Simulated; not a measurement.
# Sb4Na4Pt4, revPBE: a self-consistent calculation at fixed positions

Program: an electronic-structure code (development build), plane waves with its own PAW datasets. The cell is a known structure type with other elements put in, at an estimated volume. It was generated, and needn't be a real material.

## Input

Lengths are in Å, energies in eV and positions fractional. Keys for the starting density, mixing and convergence are left out.

```yaml
crystal:
  lattice:
    - [7.195791, 0.0, 0.0]
    - [0.0, 7.728894, 0.0]
    - [0.0, 0.0, 4.462586]
  atoms:
    - { symbol: Sb, position: [0.82368, 0.91678, 0.7538] }
    - { symbol: Sb, position: [0.17632, 0.08322, 0.2538] }
    - { symbol: Sb, position: [0.67632, 0.41678, 0.2538] }
    - { symbol: Sb, position: [0.32368, 0.58322, 0.7538] }
    - { symbol: Na, position: [0.4879, 0.1958, 0.75] }
    - { symbol: Na, position: [0.5121, 0.8042, 0.25] }
    - { symbol: Na, position: [0.0121, 0.6958, 0.25] }
    - { symbol: Na, position: [0.9879, 0.3042, 0.75] }
    - { symbol: Pt, position: [0.70944, 0.59097, 0.7573] }
    - { symbol: Pt, position: [0.29056, 0.40903, 0.2573] }
    - { symbol: Pt, position: [0.79056, 0.09097, 0.2573] }
    - { symbol: Pt, position: [0.20944, 0.90903, 0.7573] }
kpoints:
  mp_grid: { grid: [3, 3, 4], shift: [0.5, 0.5, 0.0] }
magnetization:
  spin_polarized: false
scf:
  occupations: { method: fermi_dirac }
  lower_state_search: "off"
hamiltonian:
  pseudopotentials: { kind: paw }
  xc: revpbe
basis:
  ecutwfc: 420
```

## Result

- Free energy: -82052.8935 eV per cell, -6837.7411 eV per atom (its zero depends on the PAW datasets)
- Energy extrapolated to zero smearing: -82052.8233 eV per cell
- Valence electrons: 168
- k-points at the start of the run: 12
- Spin: not polarised

Electrons near each atom are the smooth valence density's integral over a sphere (radii in Å: Sb 1.40, Na 1.40, Pt 1.40). The spheres may overlap, only waves up to 11 Å⁻¹ are summed, and the values aren't ionic charges.

| Atom | Electrons |
|---|---|
| Sb 1 | 13.25 |
| Sb 2 | 13.25 |
| Sb 3 | 13.25 |
| Sb 4 | 13.25 |
| Na 5 | 8.37 |
| Na 6 | 8.37 |
| Na 7 | 8.37 |
| Na 8 | 8.37 |
| Pt 9 | 17.11 |
| Pt 10 | 17.11 |
| Pt 11 | 17.11 |
| Pt 12 | 17.11 |

Long-wave Fourier components of the smooth valence density, as its integral over the cell times exp(-iG·r), in electrons:

| h k l | d, Å | Re | Im |
|---|---|---|---|
| 1 1 0 | 5.267 | 21.3 | 0.00 |
| 1 -1 0 | 5.267 | 21.3 | 0.00 |
| 0 1 1 | 3.865 | -22.1 | 1.83 |
| 0 1 -1 | 3.865 | 22.1 | 1.83 |
| 0 2 0 | 3.864 | 20.4 | 0.00 |
| 2 0 0 | 3.598 | -40.3 | 0.00 |
| 1 1 1 | 3.405 | 9.87 | -1.09 |
| 1 1 -1 | 3.405 | -9.87 | -1.09 |
| 1 -1 1 | 3.405 | 9.87 | -1.09 |
| 1 -1 -1 | 3.405 | -9.87 | -1.09 |
| 1 2 0 | 3.405 | 11.1 | 0.00 |
| 1 -2 0 | 3.405 | -11.1 | 0.00 |
| 2 1 0 | 3.262 | 1.23 | 0.00 |
| 2 -1 0 | 3.262 | -1.23 | 0.00 |

This state isn't known to be the ground state.
